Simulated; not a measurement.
# Sb2Te4Br, a composed functional: a self-consistent calculation at fixed positions

Program: an electronic-structure code (development build), plane waves with its own PAW datasets. The cell is a known structure type with other elements put in, then strained and with its atoms displaced. It was generated, and needn't be a real material.

## Input

Lengths are in Å, energies in eV and positions fractional. Keys for the starting density, mixing and convergence are left out.

```yaml
crystal:
  lattice:
    - [4.344926, -0.060266, -0.010469]
    - [-2.224655, 3.769224, 0.144223]
    - [-2.223623, 1.794088, 14.392421]
  atoms:
    - { symbol: Sb, position: [0.458147, 0.566688, 0.292577] }
    - { symbol: Sb, position: [0.578691, 0.45315, 0.705002] }
    - { symbol: Te, position: [0.146713, 0.84532, 0.440764] }
    - { symbol: Te, position: [0.868543, 0.174316, 0.554153] }
    - { symbol: Br, position: [0.982096, 0.963639, 0.004577] }
    - { symbol: Te, position: [0.288203, 0.715585, 0.842586] }
    - { symbol: Te, position: [0.757359, 0.271509, 0.144961] }
kpoints:
  mp_grid: { grid: [5, 5, 2], shift: [0.5, 0.5, 0.5] }
magnetization:
  spin_polarized: false
scf:
  occupations: { method: fermi_dirac }
  lower_state_search: "off"
hamiltonian:
  pseudopotentials: { kind: paw }
  xc:
    exchange: { pbe: { weight: 1.0, kappa: 1.075, mu: 0.2541 } }
    correlation: lyp
basis:
  ecutwfc: 420
```

## Result

- Free energy: -43884.2489 eV per cell, -6269.1784 eV per atom (its zero depends on the PAW datasets)
- Energy extrapolated to zero smearing: -43884.1670 eV per cell
- Valence electrons: 101
- k-points at the start of the run: 25
- Spin: not polarised

Electrons near each atom are the smooth valence density's integral over a sphere (radii in Å: Sb 1.40, Te 1.40, Br 1.40). The spheres may overlap, only waves up to 11 Å⁻¹ are summed, and the values aren't ionic charges.

| Atom | Electrons |
|---|---|
| Sb 1 | 12.89 |
| Sb 2 | 12.89 |
| Te 3 | 14.08 |
| Te 4 | 14.10 |
| Br 5 | 5.98 |
| Te 6 | 13.93 |
| Te 7 | 13.90 |

Long-wave Fourier components of the smooth valence density, as its integral over the cell times exp(-iG·r), in electrons:

| h k l | d, Å | Re | Im |
|---|---|---|---|
| 0 0 1 | 14.312 | -12.2 | -0.02 |
| 0 0 2 | 7.156 | -4.36 | -0.72 |
| 0 0 3 | 4.771 | -13.8 | -3.39 |
| 1 -1 -1 | 3.798 | -6.77 | 2.38 |
| 0 1 1 | 3.722 | -7.73 | -1.26 |
| 1 -1 0 | 3.716 | -8.92 | 2.50 |
| 1 0 0 | 3.707 | -3.10 | 2.24 |
| 0 1 0 | 3.693 | -7.97 | 1.23 |
| 1 0 -1 | 3.635 | -9.64 | 2.84 |
| 1 -1 -2 | 3.628 | -8.80 | -2.63 |
| 0 0 4 | 3.578 | -0.75 | -2.59 |
| 1 0 1 | 3.543 | -0.97 | -0.55 |
| 0 1 2 | 3.517 | -6.28 | -2.04 |
| 0 1 -1 | 3.447 | 0.25 | 2.33 |

This state isn't known to be the ground state.
